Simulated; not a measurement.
# NCa2, r2SCAN: a self-consistent calculation at fixed positions

Program: an electronic-structure code (development build), plane waves with its own PAW datasets. The cell is strained, with displaced atoms. It was generated, and needn't be a real material.

## Input

Lengths are in Å, energies in eV and positions fractional. Keys for the starting density, mixing and convergence are left out.

```yaml
crystal:
  lattice:
    - [3.581608, -0.003931, 0.003168]
    - [-1.794208, 3.092315, -0.002298]
    - [-1.786555, 1.030677, 6.074244]
  atoms:
    - { symbol: "N", position: [0.982036, 0.946623, 0.999237] }
    - { symbol: Ca, position: [0.255957, 0.708186, 0.800315] }
    - { symbol: Ca, position: [0.688696, 0.235803, 0.19638] }
kpoints:
  mp_grid: { grid: [6, 6, 3], shift: [0.0, 0.5, 0.5] }
magnetization:
  spin_polarized: false
scf:
  occupations: { method: fermi_dirac }
  lower_state_search: "off"
hamiltonian:
  pseudopotentials: { kind: paw }
  xc: r2scan
basis:
  ecutwfc: 500
```

## Result

- Free energy: -4030.7587 eV per cell, -1343.5862 eV per atom (its zero depends on the PAW datasets)
- Energy extrapolated to zero smearing: -4030.7418 eV per cell
- Valence electrons: 25
- k-points at the start of the run: 54
- Spin: not polarised

Electrons near each atom are the smooth valence density's integral over a sphere (radii in Å: N 1.02, Ca 1.40). The spheres may overlap, only waves up to 11 Å⁻¹ are summed, and the values aren't ionic charges.

| Atom | Electrons |
|---|---|
| N 1 | 4.84 |
| Ca 2 | 8.62 |
| Ca 3 | 8.64 |

Long-wave Fourier components of the smooth valence density, as the integral over the cell of the density times exp(-iG·r), in electrons:

| h k l | d, Å | Re | Im |
|---|---|---|---|
| 0 0 1 | 6.076 | 10.2 | 0.08 |
| 1 -1 -1 | 3.057 | 3.30 | -0.85 |
| 1 0 0 | 3.053 | 1.33 | 0.00 |
| 0 1 0 | 3.047 | 2.53 | 1.06 |
| 0 0 2 | 3.038 | -5.28 | -0.15 |
| 1 -1 0 | 2.938 | -7.17 | -0.76 |
| 1 0 -1 | 2.930 | -7.36 | -1.41 |
| 0 1 1 | 2.926 | -7.25 | -0.82 |
| 1 0 1 | 2.562 | 11.3 | 1.90 |
| 1 -1 -2 | 2.562 | 12.2 | -0.94 |
| 0 1 -1 | 2.558 | 11.7 | 2.49 |
| 1 -1 1 | 2.365 | -2.67 | -0.61 |
| 1 0 -2 | 2.358 | -1.15 | -0.31 |
| 0 1 2 | 2.357 | -2.23 | -0.05 |

This state isn't known to be the ground state.
